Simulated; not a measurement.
# CuNd, PBE: a self-consistent calculation at fixed positions

Program: an electronic-structure code (development build), plane waves with its own PAW datasets. The cell is a known structure type with other elements put in, at an estimated volume. It was generated, and needn't be a real material.

## Input

Lengths are in Å, energies in eV and positions fractional. Keys for the starting density, mixing and convergence are left out.

```yaml
crystal:
  lattice:
    - [3.479126, 0.0, 0.0]
    - [0.0, 3.479126, 0.0]
    - [0.0, 0.0, 3.520388]
  atoms:
    - { symbol: Cu, position: [0.0, 0.0, 0.0] }
    - { symbol: Nd, position: [0.5, 0.5, 0.5] }
kpoints:
  mp_grid: { grid: [5, 5, 5], shift: [0.5, 0.5, 0.0] }
magnetization:
  spin_polarized: false
scf:
  occupations: { method: fermi_dirac, width: 0.0166 }
  lower_state_search: "off"
hamiltonian:
  pseudopotentials: { kind: paw }
  xc: pbe
basis:
  ecutwfc: 420
```

## Result

- Free energy: -13954.5409 eV per cell, -6977.2704 eV per atom (its zero depends on the PAW datasets)
- Energy extrapolated to zero smearing: -13954.5262 eV per cell
- Valence electrons: 33
- k-points at the start of the run: 18
- Spin: not polarised

Electrons near each atom are the smooth valence density's integral over a sphere (radii in Å: Cu 1.40, Nd 1.40). The spheres may overlap, only waves up to 11 Å⁻¹ are summed, and the values aren't ionic charges.

| Atom | Electrons |
|---|---|
| Cu 1 | 18.48 |
| Nd 2 | 11.53 |

Long-wave Fourier components of the smooth valence density, as the integral over the cell of the density times exp(-iG·r), in electrons:

| h k l | d, Å | Re | Im |
|---|---|---|---|
| 0 0 1 | 3.520 | 7.77 | 0.00 |
| 0 1 0 | 3.479 | 7.79 | 0.00 |
| 1 0 0 | 3.479 | 7.79 | 0.00 |
| 0 1 1 | 2.475 | 18.0 | 0.00 |
| 0 1 -1 | 2.475 | 18.0 | 0.00 |
| 1 0 1 | 2.475 | 18.0 | 0.00 |
| 1 0 -1 | 2.475 | 18.0 | 0.00 |
| 1 1 0 | 2.460 | 18.0 | 0.00 |
| 1 -1 0 | 2.460 | 18.0 | 0.00 |
| 1 1 1 | 2.017 | 8.03 | 0.00 |
| 1 1 -1 | 2.017 | 8.03 | 0.00 |
| 1 -1 1 | 2.017 | 8.03 | 0.00 |
| 1 -1 -1 | 2.017 | 8.03 | 0.00 |
| 0 0 2 | 1.760 | 12.2 | 0.00 |

This state isn't known to be the ground state. Spin polarisation was switched off, and a magnetic state may lie much lower.
